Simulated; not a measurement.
# NiW2S4, PBE +U: a self-consistent calculation at fixed positions

Program: an electronic-structure code (development build), plane waves with its own PAW datasets. The cell is a known structure type with other elements put in, at an estimated volume. It was generated, and needn't be a real material.

## Input

Lengths are in Å, energies in eV and positions fractional. Keys for the starting density, mixing and convergence are left out.

```yaml
crystal:
  lattice:
    - [0.0, 3.504911, 0.0]
    - [6.087477, 0.0, 0.0]
    - [-2.939134, 1.752456, -5.707327]
  atoms:
    - { symbol: Ni, position: [0.5, 0.5, 0.0] }
    - { symbol: W, position: [0.242, 0.7673, 0.516] }
    - { symbol: W, position: [0.758, 0.2327, 0.484] }
    - { symbol: S, position: [0.87, 0.478, 0.26] }
    - { symbol: S, position: [0.13, 0.522, 0.74] }
    - { symbol: S, position: [0.381, 0.942, 0.238] }
    - { symbol: S, position: [0.619, 0.058, 0.762] }
kpoints:
  mp_grid: { grid: [5, 4, 3], shift: [0.0, 0.0, 0.5] }
magnetization:
  spin_polarized: false
scf:
  occupations: { method: fermi_dirac }
  lower_state_search: "off"
hamiltonian:
  pseudopotentials: { kind: paw }
  xc: pbe
  hubbard:
    projectors: all-electron-ortho-atomic
    sites:
      - { species: Ni, l: d, u_eff: 4.99 }
      - { species: W, l: d, u_eff: 2.37 }
basis:
  ecutwfc: 420
```

## Result

- Free energy: -30211.4867 eV per cell, -4315.9267 eV per atom (its zero depends on the PAW datasets)
- Energy extrapolated to zero smearing: -30211.4086 eV per cell
- Valence electrons: 70
- k-points at the start of the run: 31
- Spin: not polarised

Electrons near each atom are the smooth valence density's integral over a sphere (radii in Å: Ni 1.38, W 1.40, S 1.32). The spheres may overlap, only waves up to 11 Å⁻¹ are summed, and the values aren't ionic charges.

| Atom | Electrons |
|---|---|
| Ni 1 | 17.71 |
| W 2 | 12.37 |
| W 3 | 12.37 |
| S 4 | 5.52 |
| S 5 | 5.52 |
| S 6 | 5.51 |
| S 7 | 5.51 |

Eigenvalues of the Hubbard occupation matrices (for one spin):

- Ni 1 3d: 0.80 0.86 0.92 0.97 0.97
- W 2 5d: 0.41 0.41 0.45 0.58 0.59
- W 3 5d: 0.41 0.41 0.45 0.58 0.59

Long-wave Fourier components of the smooth valence density, as its integral over the cell times exp(-iG·r), in electrons:

| h k l | d, Å | Re | Im |
|---|---|---|---|
| 0 0 1 | 5.707 | -6.03 | 0.00 |
| 0 1 0 | 5.412 | -14.4 | 0.00 |
| 0 1 -1 | 5.330 | -17.3 | 0.00 |
| 1 0 0 | 3.350 | -13.8 | 0.00 |
| 1 0 1 | 3.350 | -13.8 | 0.00 |
| 0 1 1 | 3.253 | -15.4 | 0.00 |
| 0 1 -2 | 3.200 | -15.5 | 0.00 |
| 0 2 -1 | 3.043 | 23.4 | 0.00 |
| 1 -1 1 | 3.037 | 23.1 | 0.00 |
| 1 1 0 | 3.037 | 23.1 | 0.00 |
| 0 0 2 | 2.854 | 17.4 | 0.00 |
| 0 2 0 | 2.706 | 7.78 | 0.00 |
| 1 1 1 | 2.692 | -6.75 | 0.00 |
| 1 -1 0 | 2.692 | -6.75 | 0.00 |

This state isn't known to be the ground state.
